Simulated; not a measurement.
# LiPb2O6Cl, r2SCAN: a self-consistent calculation at fixed positions

Program: an electronic-structure code (development build), plane waves with its own PAW datasets. The cell is a known structure type with other elements put in, at an estimated volume. It was generated, and needn't be a real material.

## Input

Lengths are in Å, energies in eV and positions fractional. Keys for the starting density, mixing and convergence are left out.

```yaml
crystal:
  lattice:
    - [5.52346, 0.0, 0.0]
    - [-2.76173, 4.78346, 0.0]
    - [0.0, 0.0, 7.750874]
  atoms:
    - { symbol: Li, position: [0.0, 0.0, 0.0] }
    - { symbol: Pb, position: [0.3333, 0.6667, 0.0] }
    - { symbol: Pb, position: [0.6667, 0.3333, 0.0] }
    - { symbol: O, position: [0.0, 0.63615, 0.1334] }
    - { symbol: O, position: [0.36385, 0.36385, 0.1334] }
    - { symbol: O, position: [0.63615, 0.0, 0.1334] }
    - { symbol: O, position: [0.36385, 0.0, 0.8666] }
    - { symbol: O, position: [0.63615, 0.63615, 0.8666] }
    - { symbol: O, position: [0.0, 0.36385, 0.8666] }
    - { symbol: Cl, position: [0.0, 0.0, 0.5] }
kpoints:
  mp_grid: { grid: [4, 4, 3], shift: [0.0, 0.0, 0.5] }
magnetization:
  spin_polarized: false
scf:
  occupations: { method: fermi_dirac }
  lower_state_search: "off"
hamiltonian:
  pseudopotentials: { kind: paw }
  xc: r2scan
basis:
  ecutwfc: 500
```

## Result

- Free energy: -28526.7062 eV per cell, -2852.6706 eV per atom (its zero depends on the PAW datasets)
- Energy extrapolated to zero smearing: -28526.4258 eV per cell
- Valence electrons: 74
- k-points at the start of the run: 17
- Spin: not polarised

Electrons near each atom are the smooth valence density's integral over a sphere (radii in Å: Li 1.40, Pb 1.40, O 0.95, Cl 1.28). The spheres may overlap, only waves up to 11 Å⁻¹ are summed, and the values aren't ionic charges.

| Atom | Electrons |
|---|---|
| Li 1 | 2.82 |
| Pb 2 | 12.71 |
| Pb 3 | 12.71 |
| O 4 | 5.63 |
| O 5 | 5.63 |
| O 6 | 5.63 |
| O 7 | 5.63 |
| O 8 | 5.63 |
| O 9 | 5.63 |
| Cl 10 | 5.81 |

Long-wave Fourier components of the smooth valence density, as its integral over the cell times exp(-iG·r), in electrons:

| h k l | d, Å | Re | Im |
|---|---|---|---|
| 0 0 1 | 7.751 | 44.0 | 0.00 |
| 0 1 0 | 4.784 | -6.16 | 0.00 |
| 1 0 0 | 4.784 | -6.16 | 0.00 |
| 1 -1 0 | 4.784 | -6.17 | 0.00 |
| 0 1 1 | 4.071 | -14.1 | 0.00 |
| 0 1 -1 | 4.071 | -14.1 | 0.00 |
| 1 0 1 | 4.071 | -14.1 | 0.00 |
| 1 0 -1 | 4.071 | -14.1 | 0.00 |
| 1 -1 1 | 4.071 | -14.1 | 0.00 |
| 1 -1 -1 | 4.071 | -14.1 | 0.00 |
| 0 0 2 | 3.875 | 21.7 | 0.00 |
| 0 1 2 | 3.011 | -1.89 | 0.00 |
| 0 1 -2 | 3.011 | -1.89 | 0.00 |
| 1 0 2 | 3.011 | -1.89 | 0.00 |

This state isn't known to be the ground state.
